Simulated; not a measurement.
# Lu2Na2S4, a composed functional: a self-consistent calculation at fixed positions

Program: an electronic-structure code (development build), plane waves with its own PAW datasets. The cell is strained, with displaced atoms. It was generated, and needn't be a real material.

## Input

Lengths are in Å, energies in eV and positions fractional. Keys for the starting density, mixing and convergence are left out.

```yaml
crystal:
  lattice:
    - [5.914466, 3.382479, 0.050265]
    - [-1.995364, 3.423833, 0.023346]
    - [0.034826, -2.216602, 6.654705]
  atoms:
    - { symbol: Lu, position: [0.22645, 0.773051, 0.52547] }
    - { symbol: Lu, position: [0.735831, 0.220453, 0.494527] }
    - { symbol: Na, position: [0.028649, 0.96894, 0.008987] }
    - { symbol: Na, position: [0.514853, 0.47298, 0.005812] }
    - { symbol: S, position: [0.117071, 0.317788, 0.70211] }
    - { symbol: S, position: [0.649182, 0.849405, 0.726944] }
    - { symbol: S, position: [0.37279, 0.134405, 0.28445] }
    - { symbol: S, position: [0.878374, 0.627947, 0.275076] }
kpoints:
  mp_grid: { grid: [3, 5, 3], shift: [0.0, 0.0, 0.0] }
magnetization:
  spin_polarized: false
scf:
  occupations: { method: fermi_dirac }
  lower_state_search: "off"
hamiltonian:
  pseudopotentials: { kind: paw }
  xc: { exchange: r2scan, correlation: pbe }
basis:
  ecutwfc: 500
```

## Result

- Free energy: -36100.5897 eV per cell, -4512.5737 eV per atom (its zero depends on the PAW datasets)
- Energy extrapolated to zero smearing: -36100.5897 eV per cell
- Valence electrons: 92
- k-points at the start of the run: 23
- Spin: not polarised

Electrons near each atom are the smooth valence density's integral over a sphere (radii in Å: Lu 1.40, Na 1.40, S 1.32). The spheres may overlap, only waves up to 11 Å⁻¹ are summed, and the values aren't ionic charges.

| Atom | Electrons |
|---|---|
| Lu 1 | 22.89 |
| Lu 2 | 22.81 |
| Na 3 | 8.24 |
| Na 4 | 8.21 |
| S 5 | 5.59 |
| S 6 | 5.44 |
| S 7 | 5.43 |
| S 8 | 5.45 |

Long-wave Fourier components of the smooth valence density, as its integral over the cell times exp(-iG·r), in electrons:

| h k l | d, Å | Re | Im |
|---|---|---|---|
| 1 0 0 | 6.733 | 2.12 | 0.07 |
| 0 0 1 | 6.674 | -32.8 | 1.88 |
| 1 0 -1 | 5.152 | -4.93 | -1.28 |
| 1 0 1 | 4.413 | 1.40 | 0.32 |
| 0 1 0 | 3.811 | 6.89 | -0.18 |
| 0 1 -1 | 3.786 | -2.88 | 0.02 |
| 1 -1 0 | 3.390 | -20.2 | -8.19 |
| 2 0 0 | 3.366 | -22.6 | -12.2 |
| 1 1 -1 | 3.355 | -20.8 | -5.97 |
| 0 0 2 | 3.337 | 37.6 | -6.18 |
| 1 -1 1 | 3.248 | 36.2 | -2.14 |
| 1 1 0 | 3.248 | 36.8 | 4.55 |
| 2 0 -1 | 3.210 | 35.3 | 8.22 |
| 1 0 -2 | 3.191 | 7.61 | 1.88 |

This state isn't known to be the ground state.
